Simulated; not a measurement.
# Ti2As2, PBE: a self-consistent calculation at fixed positions

Program: an electronic-structure code (development build), plane waves with its own PAW datasets. The cell is a known structure type with other elements put in, at an estimated volume. It was generated, and needn't be a real material.

## Input

Lengths are in Å, energies in eV and positions fractional. Keys for the starting density, mixing and convergence are left out.

```yaml
crystal:
  lattice:
    - [5.34923828, 2.67461914, 2.67461914]
    - [2.67461914, 5.34923828, 2.67461914]
    - [2.67461914, 2.67461914, 5.34923828]
  atoms:
    - { symbol: Ti, position: [0.0, 0.0, 0.0], spin: 1.0 }
    - { symbol: Ti, position: [0.5, 0.5, 0.5], spin: 1.0 }
    - { symbol: As, position: [0.25, 0.25, 0.25] }
    - { symbol: As, position: [0.75, 0.75, 0.75] }
kpoints:
  mp_grid: { grid: [6, 6, 6], shift: [0.5, 0.5, 0.5] }
magnetization:
  spin_polarized: true
scf:
  occupations: { method: fermi_dirac }
hamiltonian:
  pseudopotentials: { kind: paw }
  xc: pbe
basis:
  ecutwfc: 420
```

## Result

- Free energy: -14714.7950 eV per cell, -3678.6987 eV per atom (its zero depends on the PAW datasets)
- Energy extrapolated to zero smearing: -14714.7381 eV per cell
- Valence electrons: 54
- k-points at the start of the run: 28
- Spin: collinear, with every site's spin moment under 0.01 μB

Electrons near each atom are the smooth valence density's integral over a sphere (radii in Å: Ti 1.40, As 1.40). The spheres may overlap, only waves up to 11 Å⁻¹ are summed, and the values aren't ionic charges.

| Atom | Electrons |
|---|---|
| Ti 1 | 10.76 |
| Ti 2 | 10.76 |
| As 3 | 14.26 |
| As 4 | 14.26 |

Long-wave Fourier components of the smooth valence density, as the integral over the cell of the density times exp(-iG·r), in electrons:

| h k l | d, Å | Re | Im |
|---|---|---|---|
| 0 1 1 | 3.088 | -5.74 | 0.00 |
| 1 0 1 | 3.088 | -5.74 | 0.00 |
| 1 1 0 | 3.088 | -5.74 | 0.00 |
| 2 2 2 | 3.088 | -5.74 | 0.00 |
| 1 1 2 | 2.675 | 31.6 | 0.00 |
| 1 2 1 | 2.675 | 31.6 | 0.00 |
| 2 1 1 | 2.675 | 31.6 | 0.00 |
| 3 2 3 | 1.891 | 22.4 | 0.00 |
| 3 3 2 | 1.891 | 22.4 | 0.00 |
| 0 1 -1 | 1.891 | 22.4 | 0.00 |
| 1 0 -1 | 1.891 | 22.4 | 0.00 |
| 1 -1 0 | 1.891 | 22.4 | 0.00 |
| 2 3 3 | 1.891 | 22.4 | 0.00 |
| 3 4 3 | 1.613 | -4.10 | 0.00 |

This state isn't known to be the ground state.
